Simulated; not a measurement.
# Al4Tb2Ge2Os, a composed functional: a self-consistent calculation at fixed positions

Program: an electronic-structure code (development build), plane waves with its own PAW datasets. The cell is a known structure type with other elements put in, at an estimated volume. It was generated, and needn't be a real material.

## Input

Lengths are in Å, energies in eV and positions fractional. Keys for the starting density, mixing and convergence are left out.

```yaml
crystal:
  lattice:
    - [0.0, 4.221079, 0.0]
    - [4.221079, 0.0, 0.0]
    - [2.11054, 2.11054, -9.874146]
  atoms:
    - { symbol: Al, position: [0.0672, 0.5672, 0.8656] }
    - { symbol: Al, position: [0.5672, 0.0672, 0.8656] }
    - { symbol: Al, position: [0.9328, 0.4328, 0.1344] }
    - { symbol: Al, position: [0.4328, 0.9328, 0.1344] }
    - { symbol: Tb, position: [0.1864, 0.1864, 0.6272] }
    - { symbol: Tb, position: [0.8136, 0.8136, 0.3728] }
    - { symbol: Ge, position: [0.3383, 0.3383, 0.3234] }
    - { symbol: Ge, position: [0.6617, 0.6617, 0.6766] }
    - { symbol: Os, position: [0.0, 0.0, 0.0] }
kpoints:
  mp_grid: { grid: [4, 4, 2], shift: [0.0, 0.0, 0.0] }
magnetization:
  spin_polarized: false
scf:
  occupations: { method: methfessel_paxton, width: 0.0136 }
  lower_state_search: "off"
hamiltonian:
  pseudopotentials: { kind: paw }
  xc: { exchange: rpbe, correlation: pbe }
basis:
  ecutwfc: 420
```

## Result

- Free energy: -42064.9962 eV per cell, -4673.8885 eV per atom (its zero depends on the PAW datasets)
- Energy extrapolated to zero smearing: -42064.9963 eV per cell
- Valence electrons: 94
- k-points at the start of the run: 14
- Spin: not polarised

Electrons near each atom are the smooth valence density's integral over a sphere (radii in Å: Al 1.40, Tb 1.40, Ge 1.40, Os 1.40). The spheres may overlap, only waves up to 11 Å⁻¹ are summed, and the values aren't ionic charges.

| Atom | Electrons |
|---|---|
| Al 1 | 2.32 |
| Al 2 | 2.32 |
| Al 3 | 2.32 |
| Al 4 | 2.32 |
| Tb 5 | 16.89 |
| Tb 6 | 16.89 |
| Ge 7 | 13.06 |
| Ge 8 | 13.06 |
| Os 9 | 15.28 |

Long-wave Fourier components of the smooth valence density, as its integral over the cell times exp(-iG·r), in electrons:

| h k l | d, Å | Re | Im |
|---|---|---|---|
| 0 0 1 | 9.874 | -14.9 | 0.00 |
| 0 0 2 | 4.937 | -3.17 | 0.00 |
| 0 1 0 | 4.128 | 11.1 | 0.00 |
| 0 1 1 | 4.128 | 11.1 | 0.00 |
| 1 0 0 | 4.128 | 11.1 | 0.00 |
| 1 0 1 | 4.128 | 11.1 | 0.00 |
| 0 1 2 | 3.553 | 7.50 | 0.00 |
| 0 1 -1 | 3.553 | 7.50 | 0.00 |
| 1 0 2 | 3.553 | 7.50 | 0.00 |
| 1 0 -1 | 3.553 | 7.50 | 0.00 |
| 0 0 3 | 3.291 | 46.4 | 0.00 |
| 1 1 1 | 2.985 | 49.6 | 0.00 |
| 1 -1 0 | 2.985 | 49.6 | 0.00 |
| 0 1 3 | 2.884 | 22.3 | 0.00 |

This state isn't known to be the ground state.
